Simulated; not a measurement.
# NiO2H2, a composed functional: a self-consistent calculation at fixed positions

Program: an electronic-structure code (development build), plane waves with its own PAW datasets. The cell is strained, with displaced atoms. It was generated, and needn't be a real material.

## Input

Lengths are in Å, energies in eV and positions fractional. Keys for the starting density, mixing and convergence are left out.

```yaml
crystal:
  lattice:
    - [3.131927, -0.014125, 0.002355]
    - [-1.578196, 2.749304, 0.014565]
    - [0.003468, 0.026776, 4.596946]
  atoms:
    - { symbol: Ni, position: [0.004284, 0.020304, 0.003575], spin: 2.0 }
    - { symbol: O, position: [0.352891, 0.687877, 0.209755] }
    - { symbol: O, position: [0.664978, 0.337896, 0.790873] }
    - { symbol: H, position: [0.302297, 0.636712, 0.463591] }
    - { symbol: H, position: [0.656705, 0.324899, 0.543103] }
kpoints:
  mp_grid: { grid: [4, 4, 2], shift: [0, 0, 0] }
magnetization:
  spin_polarized: true
scf:
  occupations: { method: fermi_dirac }
hamiltonian:
  pseudopotentials: { kind: paw }
  xc: { preset: r2scan0, exx: 0.078 }
basis:
  ecutwfc: 500
```

## Result

The hybrid ran on the mesh above. Its free energy and density were then corrected to a 7×7×4 mesh, by adding the change that an r2SCAN run showed between the two meshes.

- Free energy: -7012.6086 eV per cell, -1402.5217 eV per atom (its zero depends on the PAW datasets)
- Valence electrons: 32
- k-points at the start of the run: 20
- Spin: collinear
- Total spin moment of the cell: about 2.0 μB

Electrons near each atom are the smooth valence density's integral over a sphere (radii in Å: Ni 1.38, O 0.95, H 0.66). The spheres may overlap, only waves up to 11 Å⁻¹ are summed, and the values aren't ionic charges. The spin moments are the program's own, from other spheres that don't overlap.

| Atom | Electrons | Spin moment, μB |
|---|---|---|
| Ni 1 | 17.71 | 1.69 |
| O 2 | 5.75 | 0.09 |
| O 3 | 5.76 | 0.08 |
| H 4 | 0.67 | 0.00 |
| H 5 | 0.71 | 0.00 |

Long-wave Fourier components of the smooth valence density, as its integral over the cell times exp(-iG·r), in electrons:

| h k l | d, Å | Re | Im |
|---|---|---|---|
| 0 0 1 | 4.597 | 16.9 | -0.32 |
| 0 1 0 | 2.742 | 8.49 | -1.39 |
| 1 -1 0 | 2.730 | 8.27 | 1.18 |
| 1 0 0 | 2.709 | 7.79 | -0.13 |
| 0 1 1 | 2.367 | 17.8 | -2.18 |
| 1 -1 -1 | 2.352 | 4.80 | 1.28 |
| 0 1 -1 | 2.343 | 4.82 | -0.65 |
| 1 -1 1 | 2.343 | 17.6 | 1.03 |
| 1 0 1 | 2.341 | 5.02 | -0.18 |
| 1 0 -1 | 2.327 | 17.1 | -0.25 |
| 0 0 2 | 2.298 | 5.86 | -0.52 |
| 0 1 2 | 1.772 | 13.0 | -2.01 |
| 1 -1 -2 | 1.762 | 9.36 | 1.37 |
| 1 0 2 | 1.759 | 9.85 | -0.70 |

This state isn't known to be the ground state.
